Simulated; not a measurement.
# Fe2Gd2O8, a composed functional: a self-consistent calculation at fixed positions

Program: an electronic-structure code (development build), plane waves with its own PAW datasets. The cell is a known structure type with other elements put in, at an estimated volume. It was generated, and needn't be a real material.

## Input

Lengths are in Å, energies in eV and positions fractional. Keys for the starting density, mixing and convergence are left out.

```yaml
crystal:
  lattice:
    - [-3.53227221, 3.53227221, 3.11934404]
    - [3.53227221, -3.53227221, 3.11934404]
    - [3.53227221, 3.53227221, -3.11934404]
  atoms:
    - { symbol: Fe, position: [0.5, 0.5, 0.0] }
    - { symbol: Fe, position: [0.25, 0.75, 0.5] }
    - { symbol: Gd, position: [0.0, 0.0, 0.0] }
    - { symbol: Gd, position: [0.75, 0.25, 0.5] }
    - { symbol: O, position: [0.54, 0.35, 0.19] }
    - { symbol: O, position: [0.1, 0.41, 0.31] }
    - { symbol: O, position: [0.16, 0.35, 0.81] }
    - { symbol: O, position: [0.1, 0.79, 0.69] }
    - { symbol: O, position: [0.21, 0.9, 0.31] }
    - { symbol: O, position: [0.65, 0.46, 0.81] }
    - { symbol: O, position: [0.59, 0.9, 0.69] }
    - { symbol: O, position: [0.65, 0.84, 0.19] }
kpoints:
  mp_grid: { grid: [4, 4, 4], shift: [0.5, 0.5, 0.5] }
magnetization:
  spin_polarized: false
scf:
  occupations: { method: fermi_dirac }
  lower_state_search: "off"
hamiltonian:
  pseudopotentials: { kind: paw }
  xc: { exchange: pbe, correlation: vwn5 }
basis:
  ecutwfc: 420
```

## Result

- Free energy: -32424.1103 eV per cell, -2702.0092 eV per atom (its zero depends on the PAW datasets)
- Energy extrapolated to zero smearing: -32423.5597 eV per cell
- Valence electrons: 116
- k-points at the start of the run: 11
- Spin: not polarised

Electrons near each atom are the smooth valence density's integral over a sphere (radii in Å: Fe 1.40, Gd 1.40, O 0.95). The spheres may overlap, only waves up to 11 Å⁻¹ are summed, and the values aren't ionic charges.

| Atom | Electrons |
|---|---|
| Fe 1 | 19.15 |
| Fe 2 | 19.15 |
| Gd 3 | 15.86 |
| Gd 4 | 15.86 |
| O 5 | 5.76 |
| O 6 | 5.76 |
| O 7 | 5.76 |
| O 8 | 5.76 |
| O 9 | 5.76 |
| O 10 | 5.76 |
| O 11 | 5.76 |
| O 12 | 5.76 |

Long-wave Fourier components of the smooth valence density, as its integral over the cell times exp(-iG·r), in electrons:

| h k l | d, Å | Re | Im |
|---|---|---|---|
| 0 1 0 | 4.676 | -2.77 | 2.77 |
| 0 1 -1 | 4.676 | -2.77 | -2.77 |
| 1 0 0 | 4.676 | -2.77 | -2.77 |
| 1 0 -1 | 4.676 | -2.77 | 2.77 |
| 1 -1 -1 | 3.532 | 53.2 | 0.00 |
| 1 -1 1 | 3.532 | 53.2 | 0.00 |
| 0 1 1 | 2.818 | -6.65 | -6.65 |
| 1 -2 0 | 2.818 | -6.65 | 6.65 |
| 2 -1 -1 | 2.818 | -6.65 | -6.65 |
| 0 1 -2 | 2.818 | -6.65 | 6.65 |
| 1 0 1 | 2.818 | -6.65 | 6.65 |
| 1 0 -2 | 2.818 | -6.65 | -6.65 |
| 1 -2 1 | 2.818 | -6.65 | -6.65 |
| 2 -1 0 | 2.818 | -6.65 | 6.65 |

A later search on this cell and these settings reached a state 3.4 meV per atom lower, so the state above isn't the ground state.
